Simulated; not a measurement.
# Hg4I3Sb, PBE: a self-consistent calculation at fixed positions

Program: an electronic-structure code (development build), plane waves with its own PAW datasets. The cell is a known structure type with other elements put in, then strained and with its atoms displaced. It was generated, and needn't be a real material.

## Input

Lengths are in Å, energies in eV and positions fractional. Keys for the starting density, mixing and convergence are left out.

```yaml
crystal:
  lattice:
    - [6.612242, 0.027209, 0.018736]
    - [0.027209, 6.576705, 0.018532]
    - [0.018736, 0.018532, 6.56556]
  atoms:
    - { symbol: Hg, position: [0.010581, 0.030446, 0.960699] }
    - { symbol: Hg, position: [0.47299, 0.541127, 0.016751] }
    - { symbol: Hg, position: [0.495932, 0.023416, 0.504556] }
    - { symbol: Hg, position: [0.010691, 0.532493, 0.523538] }
    - { symbol: I, position: [0.982311, 0.494234, 0.970366] }
    - { symbol: I, position: [0.017397, 0.926814, 0.53133] }
    - { symbol: I, position: [0.504749, 0.993184, 0.942427] }
    - { symbol: Sb, position: [0.518538, 0.54535, 0.499035] }
kpoints:
  mp_grid: { grid: [3, 3, 3], shift: [0.0, 0.5, 0.0] }
magnetization:
  spin_polarized: false
scf:
  occupations: { method: fermi_dirac }
  lower_state_search: "off"
hamiltonian:
  pseudopotentials: { kind: paw }
  xc: pbe
total_charge: 1
basis:
  ecutwfc: 420
```

## Result

- Free energy: -84283.5952 eV per cell, -10535.4494 eV per atom (its zero depends on the PAW datasets)
- Energy extrapolated to zero smearing: -84283.5338 eV per cell
- Valence electrons: 145
- k-points at the start of the run: 14
- Spin: not polarised

Electrons near each atom are the smooth valence density's integral over a sphere (radii in Å: Hg 1.40, I 1.40, Sb 1.40). The spheres may overlap, only waves up to 11 Å⁻¹ are summed, and the values aren't ionic charges.

| Atom | Electrons |
|---|---|
| Hg 1 | 18.37 |
| Hg 2 | 18.39 |
| Hg 3 | 18.40 |
| Hg 4 | 18.49 |
| I 5 | 14.97 |
| I 6 | 15.05 |
| I 7 | 14.98 |
| Sb 8 | 12.78 |

Long-wave Fourier components of the smooth valence density, as its integral over the cell times exp(-iG·r), in electrons:

| h k l | d, Å | Re | Im |
|---|---|---|---|
| 1 0 0 | 6.612 | 1.92 | -3.87 |
| 0 1 0 | 6.577 | 1.25 | 12.6 |
| 0 0 1 | 6.565 | 0.56 | 16.5 |
| 1 1 0 | 4.682 | -3.24 | -1.35 |
| 1 0 1 | 4.672 | -0.93 | 7.58 |
| 0 1 1 | 4.659 | -2.26 | -0.44 |
| 1 0 -1 | 4.646 | -0.99 | -8.30 |
| 1 -1 0 | 4.644 | -5.15 | -1.51 |
| 0 1 -1 | 4.633 | -1.25 | -17.0 |
| 1 1 1 | 3.826 | 13.0 | -17.4 |
| 1 1 -1 | 3.798 | 13.6 | -7.54 |
| 1 -1 1 | 3.791 | 14.8 | 11.9 |
| 1 -1 -1 | 3.791 | 11.4 | 21.8 |
| 2 0 0 | 3.306 | 93.9 | -1.19 |

This state isn't known to be the ground state.
